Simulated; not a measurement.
# H, r2SCAN: a self-consistent calculation at fixed positions

Program: an electronic-structure code (development build), plane waves with its own PAW datasets. The system is an isolated atom, molecule or cluster in a periodic box.

## Input

Lengths are in Å, energies in eV and positions fractional. Keys for the starting density, mixing and convergence are left out.

```yaml
crystal:
  lattice:
    - [7.331625, 0.0, 0.0]
    - [0.0, 7.331625, 0.0]
    - [0.0, 0.0, 7.331625]
  atoms:
    - { symbol: H, position: [0.5, 0.5, 0.5], spin: 1.0 }
kpoints:
  mp_grid: { grid: [1, 1, 1], shift: [0.0, 0.0, 0.0] }
magnetization:
  spin_polarized: true
scf:
  occupations: { method: fermi_dirac }
hamiltonian:
  pseudopotentials: { kind: paw }
  xc: r2scan
basis:
  ecutwfc: 500
```

## Result

- Free energy: -13.6120 eV per cell, -13.6120 eV per atom (its zero depends on the PAW datasets)
- Energy extrapolated to zero smearing: -13.6120 eV per cell
- Valence electrons: 1
- k-points at the start of the run: 1
- Spin: collinear
- Total spin moment of the cell: about 1.0 μB

Electrons near each atom are the smooth valence density's integral over a sphere (radii in Å: H 0.66). The spheres may overlap, only waves up to 11 Å⁻¹ are summed, and the values aren't ionic charges. The spin moments are the program's own, from other spheres that don't overlap.

| Atom | Electrons | Spin moment, μB |
|---|---|---|
| H 1 | 0.45 | 1.00 |

Long-wave Fourier components of the smooth valence density, as its integral over the cell times exp(-iG·r), in electrons:

| h k l | d, Å | Re | Im |
|---|---|---|---|
| 0 0 1 | 7.332 | -0.90 | 0.00 |
| 0 1 0 | 7.332 | -0.90 | 0.00 |
| 1 0 0 | 7.332 | -0.90 | 0.00 |
| 0 1 1 | 5.184 | 0.82 | 0.00 |
| 0 1 -1 | 5.184 | 0.82 | 0.00 |
| 1 0 1 | 5.184 | 0.82 | 0.00 |
| 1 0 -1 | 5.184 | 0.82 | 0.00 |
| 1 1 0 | 5.184 | 0.82 | 0.00 |
| 1 -1 0 | 5.184 | 0.82 | 0.00 |
| 1 1 1 | 4.233 | -0.74 | 0.00 |
| 1 1 -1 | 4.233 | -0.74 | 0.00 |
| 1 -1 1 | 4.233 | -0.74 | 0.00 |
| 1 -1 -1 | 4.233 | -0.74 | 0.00 |
| 0 0 2 | 3.666 | 0.68 | 0.00 |

This state isn't known to be the ground state.
